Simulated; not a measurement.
# DyC2NiHo4, revPBE +U: a self-consistent calculation at fixed positions

Program: an electronic-structure code (development build), plane waves with its own PAW datasets. The cell is a stack of two films. It was generated, and needn't be a real material.

## Input

Lengths are in Å, energies in eV and positions fractional. Keys for the starting density, mixing and convergence are left out.

```yaml
crystal:
  lattice:
    - [3.743477, 0.051498, 0.000131]
    - [1.506266, 3.386545, -0.028218]
    - [0.000534, -0.126618, 15.01353]
  atoms:
    - { symbol: Dy, position: [0.685509, 0.874968, 0.071081] }
    - { symbol: C, position: [0.818768, 0.349778, 0.187755] }
    - { symbol: C, position: [0.110984, 0.023524, 0.199884] }
    - { symbol: Ni, position: [0.286693, 0.521177, 0.195186] }
    - { symbol: Ho, position: [0.630655, 0.569158, 0.368656] }
    - { symbol: Ho, position: [0.572674, 0.605012, 0.70523] }
    - { symbol: Ho, position: [0.975501, 0.922588, 0.543026] }
    - { symbol: Ho, position: [0.969495, 0.893828, 0.87815] }
kpoints:
  mp_grid: { grid: [5, 5, 2], shift: [0.0, 0.0, 0.5] }
magnetization:
  spin_polarized: false
scf:
  occupations: { method: fermi_dirac }
hamiltonian:
  pseudopotentials: { kind: paw }
  xc: revpbe
  hubbard:
    projectors: all-electron-ortho-atomic
    sites:
      - { species: Dy, l: f, u_eff: 2.28 }
      - { species: Ho, l: f, u_eff: 5.54 }
      - { species: Ni, l: d, u_eff: 2.76 }
basis:
  ecutwfc: 420
```

## Result

- Free energy: -62242.9425 eV per cell, -7780.3678 eV per atom (its zero depends on the PAW datasets)
- Energy extrapolated to zero smearing: -62242.5952 eV per cell
- Valence electrons: 130
- k-points at the start of the run: 25
- Spin: not polarised

Electrons near each atom are the smooth valence density's integral over a sphere (radii in Å: Dy 1.40, C 1.06, Ni 1.38, Ho 1.40). The spheres may overlap, only waves up to 11 Å⁻¹ are summed, and the values aren't ionic charges.

| Atom | Electrons |
|---|---|
| Dy 1 | 17.95 |
| C 2 | 4.51 |
| C 3 | 4.56 |
| Ni 4 | 18.76 |
| Ho 5 | 18.83 |
| Ho 6 | 18.93 |
| Ho 7 | 18.93 |
| Ho 8 | 18.91 |

Eigenvalues of the Hubbard occupation matrices (for one spin):

- Dy 1 4f: 0.01 0.01 0.87 0.98 0.98 0.99 0.99
- Ni 4 3d: 0.76 0.88 0.90 0.92 0.93
- Ho 5 4f: 0.00 0.30 1.00 1.00 1.00 1.00 1.00
- Ho 6 4f: 0.00 0.27 1.00 1.00 1.00 1.00 1.00
- Ho 7 4f: 0.00 0.27 1.00 1.00 1.00 1.00 1.00
- Ho 8 4f: 0.00 0.31 1.00 1.00 1.00 1.00 1.00

Long-wave Fourier components of the smooth valence density, as its integral over the cell times exp(-iG·r), in electrons:

| h k l | d, Å | Re | Im |
|---|---|---|---|
| 0 0 1 | 15.012 | 1.72 | -8.16 |
| 0 0 2 | 7.506 | -7.92 | -11.7 |
| 0 0 3 | 5.004 | -12.8 | -1.23 |
| 0 0 4 | 3.753 | -16.0 | 5.26 |
| 1 0 0 | 3.399 | 0.07 | 21.4 |
| 0 1 0 | 3.365 | -3.98 | 39.8 |
| 1 0 1 | 3.321 | -6.06 | 8.84 |
| 1 0 -1 | 3.311 | 9.69 | -13.0 |
| 0 1 -1 | 3.296 | 20.1 | -16.3 |
| 0 1 1 | 3.272 | 3.63 | 19.7 |
| 1 1 0 | 3.137 | 26.3 | 7.04 |
| 1 0 2 | 3.105 | 13.5 | 21.5 |
| 0 1 -2 | 3.090 | 36.1 | 5.05 |
| 1 0 -2 | 3.088 | 27.3 | 5.54 |

This state isn't known to be the ground state.
